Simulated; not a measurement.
# ThSb, r2SCAN: a self-consistent calculation at fixed positions

Program: an electronic-structure code (development build), plane waves with its own PAW datasets. The cell is a known structure type with other elements put in, at an estimated volume. It was generated, and needn't be a real material.

## Input

Lengths are in Å, energies in eV and positions fractional. Keys for the starting density, mixing and convergence are left out.

```yaml
crystal:
  lattice:
    - [0.0, 3.170003, 3.170003]
    - [3.170003, 0.0, 3.170003]
    - [3.170003, 3.170003, 0.0]
  atoms:
    - { symbol: Th, position: [0.5, 0.5, 0.5] }
    - { symbol: Sb, position: [0.0, 0.0, 0.0] }
kpoints:
  mp_grid: { grid: [5, 5, 5], shift: [0.0, 0.0, 0.0] }
magnetization:
  spin_polarized: false
scf:
  occupations: { method: fermi_dirac }
  lower_state_search: "off"
hamiltonian:
  pseudopotentials: { kind: paw }
  xc: r2scan
basis:
  ecutwfc: 500
```

## Result

- Free energy: -19745.9152 eV per cell, -9872.9576 eV per atom (its zero depends on the PAW datasets)
- Energy extrapolated to zero smearing: -19745.8936 eV per cell
- Valence electrons: 27
- k-points at the start of the run: 10
- Spin: not polarised

Electrons near each atom are the smooth valence density's integral over a sphere (radii in Å: Th 1.40, Sb 1.40). The spheres may overlap, only waves up to 11 Å⁻¹ are summed, and the values aren't ionic charges.

| Atom | Electrons |
|---|---|
| Th 1 | 8.48 |
| Sb 2 | 13.40 |

Long-wave Fourier components of the smooth valence density, as its integral over the cell times exp(-iG·r), in electrons:

| h k l | d, Å | Re | Im |
|---|---|---|---|
| 0 0 1 | 3.660 | 5.08 | 0.00 |
| 0 1 0 | 3.660 | 5.08 | 0.00 |
| 1 0 0 | 3.660 | 5.08 | 0.00 |
| 1 1 1 | 3.660 | 5.08 | 0.00 |
| 0 1 1 | 3.170 | 13.5 | 0.00 |
| 1 0 1 | 3.170 | 13.5 | 0.00 |
| 1 1 0 | 3.170 | 13.5 | 0.00 |
| 0 1 -1 | 2.241 | 8.37 | 0.00 |
| 1 0 -1 | 2.241 | 8.37 | 0.00 |
| 1 1 2 | 2.241 | 8.37 | 0.00 |
| 1 2 1 | 2.241 | 8.37 | 0.00 |
| 1 -1 0 | 2.241 | 8.37 | 0.00 |
| 2 1 1 | 2.241 | 8.37 | 0.00 |
| 0 1 2 | 1.912 | 4.61 | 0.00 |

This state isn't known to be the ground state.
